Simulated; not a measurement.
# Cu4CdYb, PBE: a self-consistent calculation at fixed positions

Program: an electronic-structure code (development build), plane waves with its own PAW datasets. The cell is strained, with displaced atoms. It was generated, and needn't be a real material.

## Input

Lengths are in Å, energies in eV and positions fractional. Keys for the starting density, mixing and convergence are left out.

```yaml
crystal:
  lattice:
    - [-0.032786, 3.476057, 3.581484]
    - [3.44812, -0.003542, 3.552241]
    - [3.380384, 3.379077, 0.064194]
  atoms:
    - { symbol: Cu, position: [0.380966, 0.36904, 0.380689] }
    - { symbol: Cu, position: [0.867278, 0.374597, 0.369956] }
    - { symbol: Cu, position: [0.37697, 0.385426, 0.866049] }
    - { symbol: Cu, position: [0.38855, 0.877869, 0.362993] }
    - { symbol: Cd, position: [0.995342, 0.005308, 0.993115] }
    - { symbol: Yb, position: [0.745131, 0.764697, 0.748277] }
kpoints:
  mp_grid: { grid: [5, 5, 5], shift: [0.5, 0.5, 0.5] }
magnetization:
  spin_polarized: false
scf:
  occupations: { method: cold, width: 0.101 }
  lower_state_search: "off"
hamiltonian:
  pseudopotentials: { kind: paw }
  xc: pbe
basis:
  ecutwfc: 420
```

## Result

- Free energy: -48550.6682 eV per cell, -8091.7780 eV per atom (its zero depends on the PAW datasets)
- Energy extrapolated to zero smearing: -48550.6705 eV per cell
- Valence electrons: 120
- k-points at the start of the run: 63
- Spin: not polarised

Electrons near each atom are the smooth valence density's integral over a sphere (radii in Å: Cu 1.40, Cd 1.40, Yb 1.40). The spheres may overlap, only waves up to 11 Å⁻¹ are summed, and the values aren't ionic charges.

| Atom | Electrons |
|---|---|
| Cu 1 | 18.97 |
| Cu 2 | 18.96 |
| Cu 3 | 18.98 |
| Cu 4 | 18.96 |
| Cd 5 | 18.88 |
| Yb 6 | 22.23 |

Long-wave Fourier components of the smooth valence density, as its integral over the cell times exp(-iG·r), in electrons:

| h k l | d, Å | Re | Im |
|---|---|---|---|
| 1 0 0 | 4.061 | -9.85 | -1.32 |
| 0 1 0 | 4.017 | -5.48 | -4.44 |
| 1 1 1 | 4.008 | -8.92 | 3.75 |
| 0 0 1 | 3.911 | -7.20 | -3.44 |
| 1 1 0 | 3.534 | -2.66 | 1.11 |
| 0 1 1 | 3.429 | -2.82 | 1.61 |
| 1 0 1 | 3.427 | 0.11 | 0.35 |
| 2 1 1 | 2.494 | 26.1 | -2.20 |
| 1 2 1 | 2.474 | 25.7 | -1.43 |
| 1 -1 0 | 2.461 | 25.7 | 2.46 |
| 1 0 -1 | 2.448 | 25.6 | -1.32 |
| 0 1 -1 | 2.428 | 25.6 | 1.04 |
| 1 1 2 | 2.389 | 25.1 | 2.92 |
| 2 2 1 | 2.135 | 27.5 | 30.2 |

This state isn't known to be the ground state.
